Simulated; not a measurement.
# Co3Br3Na5SO2, r2SCAN: a self-consistent calculation at fixed positions

Program: an electronic-structure code (development build), plane waves with its own PAW datasets. The cell is a stack of two films. It was generated, and needn't be a real material.

## Input

Lengths are in Å, energies in eV and positions fractional. Keys for the starting density, mixing and convergence are left out.

```yaml
crystal:
  lattice:
    - [4.652893, 0.063668, 0.07904]
    - [-0.069581, -5.09912, -0.036329]
    - [0.206998, 0.087056, 11.901703]
  atoms:
    - { symbol: Co, position: [0.10974, 0.322923, 0.183444] }
    - { symbol: Co, position: [0.60758, 0.066671, 0.058336] }
    - { symbol: Br, position: [0.129601, 0.859738, 0.176622] }
    - { symbol: Br, position: [0.586426, 0.563475, 0.05785] }
    - { symbol: Br, position: [0.617841, 0.190585, 0.308875] }
    - { symbol: Na, position: [0.75254, 0.351105, 0.613292] }
    - { symbol: S, position: [0.249252, 0.844031, 0.608479] }
    - { symbol: Na, position: [0.753738, 0.865256, 0.465246] }
    - { symbol: Na, position: [0.22335, 0.33768, 0.467241] }
    - { symbol: Na, position: [0.721629, 0.832926, 0.76904] }
    - { symbol: Na, position: [0.257618, 0.399557, 0.754088] }
    - { symbol: Co, position: [0.752686, 0.368803, 0.900747] }
    - { symbol: O, position: [0.722704, 0.348676, 0.438643] }
    - { symbol: O, position: [0.765141, 0.341658, 0.779794] }
kpoints:
  mp_grid: { grid: [4, 4, 2], shift: [0.5, 0.0, 0.0] }
magnetization:
  spin_polarized: false
scf:
  occupations: { method: fermi_dirac }
  lower_state_search: "off"
hamiltonian:
  pseudopotentials: { kind: paw }
  xc: r2scan
basis:
  ecutwfc: 500
```

## Result

- Free energy: -33255.3758 eV per cell, -2375.3840 eV per atom (its zero depends on the PAW datasets)
- Energy extrapolated to zero smearing: -33255.1409 eV per cell
- Valence electrons: 135
- k-points at the start of the run: 16
- Spin: not polarised

Electrons near each atom are the smooth valence density's integral over a sphere (radii in Å: Co 1.39, Br 1.40, Na 1.40, S 1.32, O 0.95). The spheres may overlap, only waves up to 11 Å⁻¹ are summed, and the values aren't ionic charges.

| Atom | Electrons |
|---|---|
| Co 1 | 16.16 |
| Co 2 | 16.19 |
| Br 3 | 6.17 |
| Br 4 | 6.27 |
| Br 5 | 6.46 |
| Na 6 | 8.68 |
| S 7 | 5.26 |
| Na 8 | 8.30 |
| Na 9 | 8.35 |
| Na 10 | 8.25 |
| Na 11 | 8.33 |
| Co 12 | 18.51 |
| O 13 | 5.73 |
| O 14 | 6.11 |

Long-wave Fourier components of the smooth valence density, as its integral over the cell times exp(-iG·r), in electrons:

| h k l | d, Å | Re | Im |
|---|---|---|---|
| 0 0 1 | 11.896 | 11.4 | 0.72 |
| 0 0 2 | 5.948 | 2.72 | -9.48 |
| 0 1 0 | 5.097 | -12.2 | -39.8 |
| 0 1 -1 | 4.709 | 7.24 | 4.96 |
| 0 1 1 | 4.662 | -4.15 | -21.8 |
| 1 0 0 | 4.649 | -4.67 | 30.7 |
| 1 0 1 | 4.381 | -25.8 | 5.10 |
| 1 0 -1 | 4.281 | 10.7 | 15.8 |
| 0 0 3 | 3.965 | -23.7 | -17.8 |
| 0 1 -2 | 3.897 | 5.06 | 12.6 |
| 0 1 2 | 3.844 | 12.0 | -10.4 |
| 1 0 2 | 3.725 | -35.1 | 14.8 |
| 1 0 -2 | 3.604 | 4.29 | 19.9 |
| 1 -1 0 | 3.482 | -15.9 | 9.25 |

This state isn't known to be the ground state.
